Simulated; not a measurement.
# DyAs, a composed functional: a self-consistent calculation at fixed positions

Program: an electronic-structure code (development build), plane waves with its own PAW datasets. The cell matches entry 9008623 of the Crystallography Open Database, at 0.980 times its volume per atom.

## Input

Lengths are in Å, energies in eV and positions fractional. Keys for the starting density, mixing and convergence are left out.

```yaml
crystal:
  lattice:
    - [0.0, 2.87094, 2.87094]
    - [2.87094, 0.0, 2.87094]
    - [2.87094, 2.87094, 0.0]
  atoms:
    - { symbol: Dy, position: [0.0, 0.0, 0.0], spin: 5.0 }
    - { symbol: As, position: [0.5, 0.5, 0.5], spin: 0.0 }
kpoints:
  mp_grid: { grid: [5, 5, 5], shift: [0, 0, 0] }
magnetization:
  spin_polarized: true
scf:
  occupations: { method: gaussian, width: 0.0309 }
hamiltonian:
  pseudopotentials: { kind: paw }
  xc:
    exchange: hjs_pbesol
    correlation: pbesol
    exx: { coeff: 0.301, omega: 0.155 }
basis:
  ecutwfc: 420
```

## Result

- Free energy: -15364.7245 eV per cell, -7682.3622 eV per atom (its zero depends on the PAW datasets)
- Energy extrapolated to zero smearing: -15364.7245 eV per cell
- Valence electrons: 35
- k-points at the start of the run: 10
- Spin: collinear
- Total spin moment of the cell: about 5.0 μB

Electrons near each atom are the smooth valence density's integral over a sphere (radii in Å: Dy 1.40, As 1.40). The spheres may overlap, only waves up to 11 Å⁻¹ are summed, and the values aren't ionic charges. The spin moments are the program's own, from other spheres that don't overlap.

| Atom | Electrons | Spin moment, μB |
|---|---|---|
| Dy 1 | 17.67 | 5.04 |
| As 2 | 14.32 | -0.05 |

Long-wave Fourier components of the smooth valence density, as its integral over the cell times exp(-iG·r), in electrons:

| h k l | d, Å | Re | Im |
|---|---|---|---|
| 0 0 1 | 3.315 | 2.51 | 0.00 |
| 0 1 0 | 3.315 | 2.52 | 0.00 |
| 1 0 0 | 3.315 | 2.51 | 0.00 |
| 1 1 1 | 3.315 | 2.52 | 0.00 |
| 0 1 1 | 2.871 | 21.9 | 0.00 |
| 1 0 1 | 2.871 | 21.9 | 0.00 |
| 1 1 0 | 2.871 | 21.9 | 0.00 |
| 0 1 -1 | 2.030 | 15.9 | 0.00 |
| 1 0 -1 | 2.030 | 15.9 | 0.00 |
| 1 1 2 | 2.030 | 15.9 | 0.00 |
| 1 2 1 | 2.030 | 15.9 | 0.00 |
| 1 -1 0 | 2.030 | 15.9 | 0.00 |
| 2 1 1 | 2.030 | 15.9 | 0.00 |
| 0 1 2 | 1.731 | 0.96 | 0.00 |

A later search on this cell and these settings reached a lower state, so the state above isn't the ground state. An open f shell has many self-consistent states, and a run often ends in a higher one.
